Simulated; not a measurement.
# Ca3V2O8, a composed functional: a self-consistent calculation at fixed positions

Program: an electronic-structure code (development build), plane waves with its own PAW datasets. The cell is strained, with displaced atoms. It was generated, and needn't be a real material.

## Input

Lengths are in Å, energies in eV and positions fractional. Keys for the starting density, mixing and convergence are left out.

```yaml
crystal:
  lattice:
    - [5.00575947, 2.74746077, -0.0300946]
    - [5.04584731, -2.81882588, -0.0728645]
    - [3.39774381, -0.07327145, -6.51256684]
  atoms:
    - { symbol: Ca, position: [0.98297207, 0.98530767, 0.01361117] }
    - { symbol: Ca, position: [0.8202535, 0.7835099, 0.60309938] }
    - { symbol: Ca, position: [0.20595746, 0.20286907, 0.39983312] }
    - { symbol: V, position: [0.58835264, 0.5971996, 0.21306912] }
    - { symbol: V, position: [0.41264479, 0.39464081, 0.79539934] }
    - { symbol: O, position: [0.72357406, 0.72110595, 0.29368964] }
    - { symbol: O, position: [0.29702847, 0.24223374, 0.70613517] }
    - { symbol: O, position: [0.66571879, 0.70334177, 0.94276205] }
    - { symbol: O, position: [0.32463891, 0.32410908, 0.02735395] }
    - { symbol: O, position: [0.78542901, 0.26000109, 0.71376924] }
    - { symbol: O, position: [0.73514074, 0.22457476, 0.30444946] }
    - { symbol: O, position: [0.21725288, 0.73576208, 0.32282338] }
    - { symbol: O, position: [0.23659948, 0.77573837, 0.69513904] }
kpoints:
  mp_grid: { grid: [4, 4, 3], shift: [0.0, 0.5, 0.0] }
magnetization:
  spin_polarized: false
scf:
  occupations: { method: gaussian, width: 0.036 }
  lower_state_search: "off"
hamiltonian:
  pseudopotentials: { kind: paw }
  xc: { exchange: r2scan, correlation: pbesol }
total_charge: -2
basis:
  ecutwfc: 500
```

## Result

- Free energy: -15874.1288 eV per cell, -1221.0868 eV per atom (its zero depends on the PAW datasets)
- Energy extrapolated to zero smearing: -15874.1233 eV per cell
- Valence electrons: 106
- k-points at the start of the run: 24
- Spin: not polarised

Electrons near each atom are the smooth valence density's integral over a sphere (radii in Å: Ca 1.40, V 1.40, O 0.95). The spheres may overlap, only waves up to 11 Å⁻¹ are summed, and the values aren't ionic charges.

| Atom | Electrons |
|---|---|
| Ca 1 | 8.39 |
| Ca 2 | 8.51 |
| Ca 3 | 8.40 |
| V 4 | 14.75 |
| V 5 | 15.37 |
| O 6 | 5.85 |
| O 7 | 5.77 |
| O 8 | 5.79 |
| O 9 | 6.05 |
| O 10 | 5.79 |
| O 11 | 5.78 |
| O 12 | 5.79 |
| O 13 | 5.75 |

Long-wave Fourier components of the smooth valence density, as its integral over the cell times exp(-iG·r), in electrons:

| h k l | d, Å | Re | Im |
|---|---|---|---|
| 0 0 1 | 6.477 | 0.84 | 0.84 |
| 1 1 1 | 4.886 | -12.0 | 0.23 |
| 0 1 0 | 4.725 | -9.43 | 0.80 |
| 1 0 0 | 4.702 | -10.6 | 0.46 |
| 1 1 0 | 4.432 | 6.72 | 2.88 |
| 0 1 1 | 4.412 | 7.25 | -0.17 |
| 1 0 1 | 4.324 | 3.90 | 1.79 |
| 1 1 2 | 3.523 | -13.6 | 1.93 |
| 1 0 -1 | 3.437 | -15.4 | 1.51 |
| 0 1 -1 | 3.412 | -13.9 | -1.40 |
| 0 0 2 | 3.238 | -20.7 | 2.97 |
| 0 1 2 | 3.077 | 21.5 | -0.70 |
| 1 1 -1 | 3.049 | 20.8 | 2.36 |
| 1 0 2 | 3.023 | 21.0 | -5.46 |

This state isn't known to be the ground state.
